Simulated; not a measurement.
# Li2O3Pr, a composed functional: a self-consistent calculation at fixed positions

Program: an electronic-structure code (development build), plane waves with its own PAW datasets. The cell is strained, with displaced atoms. It was generated, and needn't be a real material.

## Input

Lengths are in Å, energies in eV and positions fractional. Keys for the starting density, mixing and convergence are left out.

```yaml
crystal:
  lattice:
    - [-0.063565, 4.486191, -0.046265]
    - [4.718343, -2.311426, 0.08584]
    - [-0.045777, 0.036306, -3.585009]
  atoms:
    - { symbol: Li, position: [0.65786, 0.321435, 0.50106], spin: 0.0 }
    - { symbol: Li, position: [0.348302, 0.680426, 0.501611], spin: 0.0 }
    - { symbol: O, position: [0.504812, 0.998778, 0.000445], spin: 0.0 }
    - { symbol: O, position: [0.86717, 0.722255, 0.507317], spin: 0.0 }
    - { symbol: O, position: [0.146492, 0.286786, 0.500153], spin: 0.0 }
    - { symbol: Pr, position: [0.999452, 0.003383, 0.010083], spin: 2.0 }
kpoints:
  mp_grid: { grid: [5, 4, 5], shift: [0, 0, 0] }
magnetization:
  spin_polarized: true
scf:
  occupations: { method: fermi_dirac }
hamiltonian:
  pseudopotentials: { kind: paw }
  xc:
    exchange: hjs_pbesol
    correlation: pbesol
    exx: { coeff: 0.328, omega: 0.172 }
basis:
  ecutwfc: 420
```

## Result

- Free energy: -8982.6583 eV per cell, -1497.1097 eV per atom (its zero depends on the PAW datasets)
- Energy extrapolated to zero smearing: -8982.6583 eV per cell
- Valence electrons: 37
- k-points at the start of the run: 51
- Spin: collinear
- Total spin moment of the cell: about 1.0 μB

Electrons near each atom are the smooth valence density's integral over a sphere (radii in Å: Li 1.40, O 0.95, Pr 1.40). The spheres may overlap, only waves up to 11 Å⁻¹ are summed, and the values aren't ionic charges. The spin moments are the program's own, from other spheres that don't overlap.

| Atom | Electrons | Spin moment, μB |
|---|---|---|
| Li 1 | 3.15 | 0.00 |
| Li 2 | 3.23 | 0.00 |
| O 3 | 5.69 | -0.04 |
| O 4 | 5.73 | -0.05 |
| O 5 | 5.74 | -0.05 |
| Pr 6 | 10.57 | 1.05 |

Long-wave Fourier components of the smooth valence density, as its integral over the cell times exp(-iG·r), in electrons:

| h k l | d, Å | Re | Im |
|---|---|---|---|
| 0 1 0 | 4.684 | 10.0 | -0.06 |
| 1 -1 0 | 4.090 | 6.91 | 0.33 |
| 1 0 0 | 4.001 | 6.68 | -0.06 |
| 0 0 1 | 3.583 | -2.45 | -0.17 |
| 0 1 -1 | 2.882 | 13.2 | 0.26 |
| 0 1 1 | 2.812 | 12.4 | -0.50 |
| 1 -1 1 | 2.735 | -3.02 | 0.15 |
| 1 0 1 | 2.678 | -3.23 | 0.18 |
| 1 0 -1 | 2.660 | -2.95 | 0.50 |
| 1 -1 -1 | 2.657 | -3.34 | 0.49 |
| 1 -2 0 | 2.597 | -3.65 | 0.26 |
| 1 1 0 | 2.529 | -3.56 | 0.44 |
| 0 2 0 | 2.342 | -1.67 | 0.32 |
| 2 -1 0 | 2.242 | 16.9 | -0.67 |

This state isn't known to be the ground state. An open f shell has many self-consistent states, and a run often ends in a higher one.
